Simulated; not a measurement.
# K4Ag2S8Be2, r2SCAN: a self-consistent calculation at fixed positions

Program: an electronic-structure code (development build), plane waves with its own PAW datasets. The cell is a known structure type with other elements put in, at an estimated volume. It was generated, and needn't be a real material.

## Input

Lengths are in Å, energies in eV and positions fractional. Keys for the starting density, mixing and convergence are left out.

```yaml
crystal:
  lattice:
    - [-5.802213, 0.0, 0.0]
    - [2.901107, 0.0, 11.11036]
    - [2.901107, 6.476832, 0.0]
  atoms:
    - { symbol: K, position: [0.55557, 0.11114, 0.75] }
    - { symbol: K, position: [0.19443, 0.38886, 0.75] }
    - { symbol: K, position: [0.44443, 0.88886, 0.25] }
    - { symbol: K, position: [0.80557, 0.61114, 0.25] }
    - { symbol: Ag, position: [0.875, 0.75, 0.75] }
    - { symbol: Ag, position: [0.125, 0.25, 0.25] }
    - { symbol: S, position: [0.24972, 0.13322, 0.04302] }
    - { symbol: S, position: [0.8835, 0.13322, 0.45698] }
    - { symbol: S, position: [0.57348, 0.36678, 0.45698] }
    - { symbol: S, position: [0.7933, 0.36678, 0.04302] }
    - { symbol: S, position: [0.75028, 0.86678, 0.95698] }
    - { symbol: S, position: [0.1165, 0.86678, 0.54302] }
    - { symbol: S, position: [0.42652, 0.63322, 0.54302] }
    - { symbol: S, position: [0.2067, 0.63322, 0.95698] }
    - { symbol: Be, position: [0.375, 0.75, 0.75] }
    - { symbol: Be, position: [0.625, 0.25, 0.25] }
kpoints:
  mp_grid: { grid: [4, 2, 3], shift: [0.5, 0.5, 0.5] }
magnetization:
  spin_polarized: false
scf:
  occupations: { method: methfessel_paxton, width: 0.1441 }
  lower_state_search: "off"
hamiltonian:
  pseudopotentials: { kind: paw }
  xc: r2scan
basis:
  ecutwfc: 500
```

## Result

- Free energy: -28819.2586 eV per cell, -1801.2037 eV per atom (its zero depends on the PAW datasets)
- Energy extrapolated to zero smearing: -28819.2607 eV per cell
- Valence electrons: 126
- k-points at the start of the run: 12
- Spin: not polarised

Electrons near each atom are the smooth valence density's integral over a sphere (radii in Å: K 1.40, Ag 1.40, S 1.32, Be 1.31). The spheres may overlap, only waves up to 11 Å⁻¹ are summed, and the values aren't ionic charges.

| Atom | Electrons |
|---|---|
| K 1 | 7.81 |
| K 2 | 7.81 |
| K 3 | 7.81 |
| K 4 | 7.81 |
| Ag 5 | 18.06 |
| Ag 6 | 18.06 |
| S 7 | 5.17 |
| S 8 | 5.17 |
| S 9 | 5.17 |
| S 10 | 5.17 |
| S 11 | 5.17 |
| S 12 | 5.17 |
| S 13 | 5.17 |
| S 14 | 5.17 |
| Be 15 | 1.89 |
| Be 16 | 1.89 |

Long-wave Fourier components of the smooth valence density, as its integral over the cell times exp(-iG·r), in electrons:

| h k l | d, Å | Re | Im |
|---|---|---|---|
| 0 1 1 | 5.596 | -24.8 | 0.00 |
| 0 1 -1 | 5.596 | 24.8 | 0.00 |
| 0 2 0 | 5.555 | -34.7 | 0.00 |
| 1 0 0 | 5.151 | 14.0 | 0.00 |
| 1 0 -1 | 5.151 | 14.0 | 0.00 |
| 1 -1 0 | 5.151 | 14.0 | 0.00 |
| 1 -1 -1 | 5.151 | -14.0 | 0.00 |
| 1 -2 0 | 4.308 | -23.7 | 0.00 |
| 1 -2 -1 | 4.308 | -23.7 | 0.00 |
| 1 1 0 | 4.308 | -23.8 | 0.00 |
| 1 1 -1 | 4.308 | 23.8 | 0.00 |
| 1 0 1 | 3.423 | -7.20 | 0.00 |
| 1 0 -2 | 3.423 | -7.20 | 0.00 |
| 1 -1 -2 | 3.423 | -7.20 | 0.00 |

This state isn't known to be the ground state.
